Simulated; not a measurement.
# Sm2Co4, PBE: a self-consistent calculation at fixed positions

Program: an electronic-structure code (development build), plane waves with its own PAW datasets. The cell is a known structure type with other elements put in, then strained and with its atoms displaced. It was generated, and needn't be a real material.

## Input

Lengths are in Å, energies in eV and positions fractional. Keys for the starting density, mixing and convergence are left out.

```yaml
crystal:
  lattice:
    - [-0.0146, 3.987796, 3.934343]
    - [3.963008, -0.015788, 3.935532]
    - [3.973693, 3.99967, -0.026473]
  atoms:
    - { symbol: Sm, position: [0.997261, 0.992762, 0.014753] }
    - { symbol: Sm, position: [0.248886, 0.255688, 0.246035] }
    - { symbol: Co, position: [0.622545, 0.628313, 0.631389] }
    - { symbol: Co, position: [0.131259, 0.616404, 0.620466] }
    - { symbol: Co, position: [0.628716, 0.630535, 0.117983] }
    - { symbol: Co, position: [0.620093, 0.134884, 0.626691] }
kpoints:
  mp_grid: { grid: [4, 4, 4], shift: [0.5, 0.0, 0.0] }
magnetization:
  spin_polarized: false
scf:
  occupations: { method: fermi_dirac }
  lower_state_search: "off"
hamiltonian:
  pseudopotentials: { kind: paw }
  xc: pbe
basis:
  ecutwfc: 420
```

## Result

- Free energy: -36982.5146 eV per cell, -6163.7524 eV per atom (its zero depends on the PAW datasets)
- Energy extrapolated to zero smearing: -36981.5860 eV per cell
- Valence electrons: 100
- k-points at the start of the run: 32
- Spin: not polarised

Electrons near each atom are the smooth valence density's integral over a sphere (radii in Å: Sm 1.40, Co 1.39). The spheres may overlap, only waves up to 11 Å⁻¹ are summed, and the values aren't ionic charges.

| Atom | Electrons |
|---|---|
| Sm 1 | 13.66 |
| Sm 2 | 13.66 |
| Co 3 | 16.17 |
| Co 4 | 16.18 |
| Co 5 | 16.17 |
| Co 6 | 16.17 |

Long-wave Fourier components of the smooth valence density, as its integral over the cell times exp(-iG·r), in electrons:

| h k l | d, Å | Re | Im |
|---|---|---|---|
| 0 0 1 | 4.609 | -8.18 | 8.71 |
| 0 1 0 | 4.592 | -10.2 | 9.03 |
| 1 0 0 | 4.590 | -9.70 | 8.68 |
| 1 1 1 | 4.568 | -8.73 | -9.82 |
| 1 0 1 | 4.002 | -0.23 | -1.18 |
| 0 1 1 | 3.976 | 1.20 | -0.36 |
| 1 1 0 | 3.948 | -0.69 | 1.01 |
| 1 -1 0 | 2.822 | 16.3 | 0.70 |
| 0 1 -1 | 2.820 | 16.1 | 2.76 |
| 1 1 2 | 2.819 | 16.1 | 0.09 |
| 1 0 -1 | 2.810 | 16.1 | 3.57 |
| 2 1 1 | 2.801 | 16.0 | -0.35 |
| 1 2 1 | 2.792 | 16.0 | 2.46 |
| 1 0 2 | 2.414 | 21.9 | 21.2 |

This state isn't known to be the ground state.
